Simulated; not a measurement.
# NaF6P, PBE: a self-consistent calculation at fixed positions

Program: an electronic-structure code (development build), plane waves with its own PAW datasets. The cell is strained, with displaced atoms. It was generated, and needn't be a real material.

## Input

Lengths are in Å, energies in eV and positions fractional. Keys for the starting density, mixing and convergence are left out.

```yaml
crystal:
  lattice:
    - [0.006437, 3.732185, 3.677111]
    - [3.735476, -0.009513, 3.69306]
    - [3.749718, 3.762376, -0.023755]
  atoms:
    - { symbol: Na, position: [0.491855, 0.502241, 0.50517] }
    - { symbol: F, position: [0.806066, 0.20201, 0.208839] }
    - { symbol: F, position: [0.190974, 0.801052, 0.208769] }
    - { symbol: F, position: [0.193395, 0.7972, 0.805232] }
    - { symbol: F, position: [0.797917, 0.206314, 0.790179] }
    - { symbol: F, position: [0.198074, 0.19773, 0.805842] }
    - { symbol: F, position: [0.798669, 0.806814, 0.199801] }
    - { symbol: P, position: [0.990631, 0.996075, 0.00383] }
kpoints:
  mp_grid: { grid: [4, 4, 4], shift: [0.0, 0.0, 0.5] }
magnetization:
  spin_polarized: false
scf:
  occupations: { method: fermi_dirac, width: 0.0213 }
  lower_state_search: "off"
hamiltonian:
  pseudopotentials: { kind: paw }
  xc: pbe
basis:
  ecutwfc: 420
```

## Result

- Free energy: -7094.5818 eV per cell, -886.8227 eV per atom (its zero depends on the PAW datasets)
- Energy extrapolated to zero smearing: -7094.5818 eV per cell
- Valence electrons: 56
- k-points at the start of the run: 32
- Spin: not polarised

Electrons near each atom are the smooth valence density's integral over a sphere (radii in Å: Na 1.40, F 0.96, P 1.39). The spheres may overlap, only waves up to 11 Å⁻¹ are summed, and the values aren't ionic charges.

| Atom | Electrons |
|---|---|
| Na 1 | 8.44 |
| F 2 | 6.95 |
| F 3 | 6.97 |
| F 4 | 6.99 |
| F 5 | 6.95 |
| F 6 | 6.97 |
| F 7 | 7.06 |
| P 8 | 15.44 |

Long-wave Fourier components of the smooth valence density, as its integral over the cell times exp(-iG·r), in electrons:

| h k l | d, Å | Re | Im |
|---|---|---|---|
| 0 0 1 | 4.332 | 6.12 | -0.04 |
| 0 1 0 | 4.311 | 6.67 | -0.01 |
| 1 1 1 | 4.296 | 5.79 | -0.12 |
| 1 0 0 | 4.286 | 7.44 | -0.08 |
| 1 0 1 | 3.752 | 23.3 | -0.78 |
| 0 1 1 | 3.739 | 23.4 | -0.54 |
| 1 1 0 | 3.697 | 23.7 | 0.67 |
| 1 1 2 | 2.656 | 0.20 | 0.03 |
| 0 1 -1 | 2.647 | 0.92 | 0.86 |
| 1 -1 0 | 2.641 | 1.24 | 0.21 |
| 1 0 -1 | 2.632 | 1.31 | 0.34 |
| 1 2 1 | 2.626 | 0.85 | 0.58 |
| 2 1 1 | 2.619 | 1.08 | -0.22 |
| 1 0 2 | 2.269 | -6.58 | -0.48 |

This state isn't known to be the ground state.
